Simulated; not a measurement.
# Ru4Sb4, r2SCAN: a self-consistent calculation at fixed positions

Program: an electronic-structure code (development build), plane waves with its own PAW datasets. The cell is disordered. It was generated, and needn't be a real material.

## Input

Lengths are in Å, energies in eV and positions fractional. Keys for the starting density, mixing and convergence are left out.

```yaml
crystal:
  lattice:
    - [5.454554, -0.087069, -0.113143]
    - [-0.511679, 6.853039, 0.333737]
    - [1.192608, 0.551596, 4.408102]
  atoms:
    - { symbol: Ru, position: [0.282964, 0.593537, 0.559449] }
    - { symbol: Ru, position: [0.573247, 0.184755, 0.099358] }
    - { symbol: Ru, position: [0.036359, 0.238501, 0.244188] }
    - { symbol: Ru, position: [0.76323, 0.486136, 0.596616] }
    - { symbol: Sb, position: [0.298488, 0.194027, 0.676167] }
    - { symbol: Sb, position: [0.197484, 0.878522, 0.127114] }
    - { symbol: Sb, position: [0.617554, 0.914485, 0.583507] }
    - { symbol: Sb, position: [0.753171, 0.707199, 0.053347] }
kpoints:
  mp_grid: { grid: [4, 3, 4], shift: [0.0, 0.0, 0.5] }
magnetization:
  spin_polarized: false
scf:
  occupations: { method: fermi_dirac }
  lower_state_search: "off"
hamiltonian:
  pseudopotentials: { kind: paw }
  xc: r2scan
basis:
  ecutwfc: 500
```

## Result

- Free energy: -49552.3599 eV per cell, -6194.0450 eV per atom (its zero depends on the PAW datasets)
- Energy extrapolated to zero smearing: -49552.2126 eV per cell
- Valence electrons: 124
- k-points at the start of the run: 24
- Spin: not polarised

Electrons near each atom are the smooth valence density's integral over a sphere (radii in Å: Ru 1.40, Sb 1.40). The spheres may overlap, only waves up to 11 Å⁻¹ are summed, and the values aren't ionic charges.

| Atom | Electrons |
|---|---|
| Ru 1 | 14.95 |
| Ru 2 | 15.09 |
| Ru 3 | 14.98 |
| Ru 4 | 14.97 |
| Sb 5 | 13.36 |
| Sb 6 | 13.28 |
| Sb 7 | 13.28 |
| Sb 8 | 13.23 |

Long-wave Fourier components of the smooth valence density, as its integral over the cell times exp(-iG·r), in electrons:

| h k l | d, Å | Re | Im |
|---|---|---|---|
| 0 1 0 | 6.747 | 2.37 | -4.60 |
| 1 0 0 | 5.255 | -9.10 | 0.34 |
| 1 -1 0 | 4.438 | -0.78 | -6.43 |
| 0 0 1 | 4.400 | -7.58 | -4.20 |
| 0 1 1 | 4.019 | 10.9 | -10.6 |
| 1 1 0 | 3.905 | -14.7 | -9.27 |
| 1 0 1 | 3.897 | 3.77 | -8.28 |
| 1 1 1 | 3.461 | -2.58 | -9.21 |
| 0 1 -1 | 3.423 | 18.9 | 9.84 |
| 0 2 0 | 3.373 | -13.8 | -10.5 |
| 1 -1 1 | 3.295 | 5.49 | -15.2 |
| 1 -2 0 | 3.025 | 0.87 | 0.81 |
| 1 0 -1 | 3.017 | 3.84 | 17.9 |
| 1 -1 -1 | 2.978 | 1.58 | -22.1 |

This state isn't known to be the ground state.
